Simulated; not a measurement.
# Au9W4, PBEsol: a self-consistent calculation at fixed positions

Program: an electronic-structure code (development build), plane waves with its own PAW datasets. The system is an isolated atom, molecule or cluster in a periodic box.

## Input

Lengths are in Å, energies in eV and positions fractional. Keys for the starting density, mixing and convergence are left out.

```yaml
crystal:
  lattice:
    - [16.060077, 0.0, 0.0]
    - [0.0, 17.079054, 0.0]
    - [0.0, 0.0, 17.074384]
  atoms:
    - { symbol: Au, position: [0.60795987, 0.419630657, 0.605379631] }
    - { symbol: Au, position: [0.611201168, 0.378884, 0.444800028] }
    - { symbol: Au, position: [0.636675733, 0.579912943, 0.568605238] }
    - { symbol: W, position: [0.468666497, 0.340363695, 0.538616862], spin: 1 }
    - { symbol: Au, position: [0.36195904, 0.454438572, 0.59496623] }
    - { symbol: Au, position: [0.499292071, 0.497746178, 0.498931066] }
    - { symbol: Au, position: [0.362565671, 0.415708976, 0.432541193] }
    - { symbol: W, position: [0.493322416, 0.534622781, 0.65954321], spin: 1 }
    - { symbol: Au, position: [0.387240733, 0.616184452, 0.560305724] }
    - { symbol: Au, position: [0.63804096, 0.540476705, 0.407350942] }
    - { symbol: W, position: [0.503567826, 0.459266646, 0.34045679], spin: 1 }
    - { symbol: Au, position: [0.39247406, 0.575955998, 0.392220692] }
    - { symbol: W, position: [0.527980314, 0.659636305, 0.461818802], spin: 1 }
kpoints:
  mp_grid: { grid: [1, 1, 1], shift: [0.0, 0.0, 0.0] }
magnetization:
  spin_polarized: true
scf:
  occupations: { method: fermi_dirac, width: 0.0126 }
hamiltonian:
  pseudopotentials: { kind: paw }
  xc: pbesol
basis:
  ecutwfc: 420
```

## Result

- Free energy: -158056.2227 eV per cell, -12158.1710 eV per atom (its zero depends on the PAW datasets)
- Energy extrapolated to zero smearing: -158056.2101 eV per cell
- Valence electrons: 227
- k-points at the start of the run: 1
- Spin: collinear

Electrons near each atom are the smooth valence density's integral over a sphere (radii in Å: Au 1.40, W 1.40). The spheres may overlap, only waves up to 11 Å⁻¹ are summed, and the values aren't ionic charges. The spin moments are the program's own, from other spheres that don't overlap.

| Atom | Electrons | Spin moment, μB |
|---|---|---|
| Au 1 | 17.76 | -0.01 |
| Au 2 | 17.76 | 0.01 |
| Au 3 | 17.75 | -0.01 |
| W 4 | 12.00 | 2.45 |
| Au 5 | 17.79 | 0.00 |
| Au 6 | 18.03 | -0.01 |
| Au 7 | 17.77 | -0.01 |
| W 8 | 12.00 | -2.40 |
| Au 9 | 17.75 | -0.01 |
| Au 10 | 17.76 | 0.00 |
| W 11 | 11.99 | -2.47 |
| Au 12 | 17.75 | -0.01 |
| W 13 | 11.96 | 2.65 |

Long-wave Fourier components of the smooth valence density, as its integral over the cell times exp(-iG·r), in electrons:

| h k l | d, Å | Re | Im |
|---|---|---|---|
| 0 1 0 | 17.079 | -189 | -2.68 |
| 0 0 1 | 17.074 | -189 | 0.60 |
| 1 0 0 | 16.060 | -178 | -0.79 |
| 0 1 1 | 12.075 | 156 | 1.82 |
| 0 1 -1 | 12.075 | 156 | 2.89 |
| 1 1 0 | 11.700 | 149 | 2.76 |
| 1 -1 0 | 11.700 | 146 | -1.37 |
| 1 0 1 | 11.698 | 148 | -0.01 |
| 1 0 -1 | 11.698 | 148 | 0.65 |
| 1 1 1 | 9.651 | -122 | -1.65 |
| 1 1 -1 | 9.651 | -122 | -2.48 |
| 1 -1 1 | 9.651 | -119 | 1.72 |
| 1 -1 -1 | 9.651 | -120 | 1.28 |
| 0 2 0 | 8.540 | 101 | 3.48 |

This state isn't known to be the ground state.
